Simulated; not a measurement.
# H8Ba4, r2SCAN: a self-consistent calculation at fixed positions

Program: an electronic-structure code (development build), plane waves with its own PAW datasets. The cell is strained, with displaced atoms. It was generated, and needn't be a real material.

## Input

Lengths are in Å, energies in eV and positions fractional. Keys for the starting density, mixing and convergence are left out.

```yaml
crystal:
  lattice:
    - [6.832283, 0.02098, 0.043685]
    - [0.012875, 4.296105, -0.072492]
    - [0.050541, -0.136671, 7.922556]
  atoms:
    - { symbol: H, position: [0.053725, 0.293757, 0.180253] }
    - { symbol: H, position: [0.466102, 0.784641, 0.680168] }
    - { symbol: H, position: [0.486265, 0.182232, 0.354662] }
    - { symbol: H, position: [0.895615, 0.806821, 0.843614] }
    - { symbol: Ba, position: [0.303824, 0.246328, 0.865689] }
    - { symbol: Ba, position: [0.233189, 0.794297, 0.403945] }
    - { symbol: Ba, position: [0.769978, 0.316433, 0.581606] }
    - { symbol: Ba, position: [0.767823, 0.815373, 0.09173] }
    - { symbol: H, position: [0.680077, 0.220869, 0.907424] }
    - { symbol: H, position: [0.863915, 0.773607, 0.376067] }
    - { symbol: H, position: [0.156573, 0.230465, 0.599502] }
    - { symbol: H, position: [0.343331, 0.67484, 0.061959] }
kpoints:
  mp_grid: { grid: [3, 4, 3], shift: [0.5, 0.0, 0.5] }
magnetization:
  spin_polarized: false
scf:
  occupations: { method: cold, width: 0.2439 }
  lower_state_search: "off"
hamiltonian:
  pseudopotentials: { kind: paw }
  xc: r2scan
basis:
  ecutwfc: 500
```

## Result

- Free energy: -23991.2030 eV per cell, -1999.2669 eV per atom (its zero depends on the PAW datasets)
- Energy extrapolated to zero smearing: -23991.2030 eV per cell
- Valence electrons: 48
- k-points at the start of the run: 19
- Spin: not polarised

Electrons near each atom are the smooth valence density's integral over a sphere (radii in Å: H 0.66, Ba 1.40). The spheres may overlap, only waves up to 11 Å⁻¹ are summed, and the values aren't ionic charges.

| Atom | Electrons |
|---|---|
| H 1 | 0.60 |
| H 2 | 0.63 |
| H 3 | 0.63 |
| H 4 | 0.65 |
| Ba 5 | 7.36 |
| Ba 6 | 7.36 |
| Ba 7 | 7.32 |
| Ba 8 | 7.40 |
| H 9 | 0.66 |
| H 10 | 0.67 |
| H 11 | 0.68 |
| H 12 | 0.64 |

Long-wave Fourier components of the smooth valence density, as its integral over the cell times exp(-iG·r), in electrons:

| h k l | d, Å | Re | Im |
|---|---|---|---|
| 0 0 1 | 7.919 | -1.34 | 1.10 |
| 1 0 0 | 6.832 | 0.07 | 0.32 |
| 1 0 1 | 5.206 | -1.33 | -0.91 |
| 1 0 -1 | 5.140 | -2.81 | 4.02 |
| 0 1 0 | 4.294 | 2.37 | -0.21 |
| 0 0 2 | 3.959 | 5.49 | 1.48 |
| 0 1 -1 | 3.830 | -8.40 | 3.00 |
| 0 1 1 | 3.722 | 11.2 | -1.15 |
| 1 1 0 | 3.646 | -0.85 | 1.15 |
| 1 -1 0 | 3.625 | 0.49 | -2.41 |
| 1 0 2 | 3.445 | 12.3 | 0.57 |
| 2 0 0 | 3.416 | -14.5 | 4.84 |
| 1 0 -2 | 3.407 | -11.4 | 4.40 |
| 1 -1 1 | 3.342 | 12.0 | 4.24 |

This state isn't known to be the ground state.
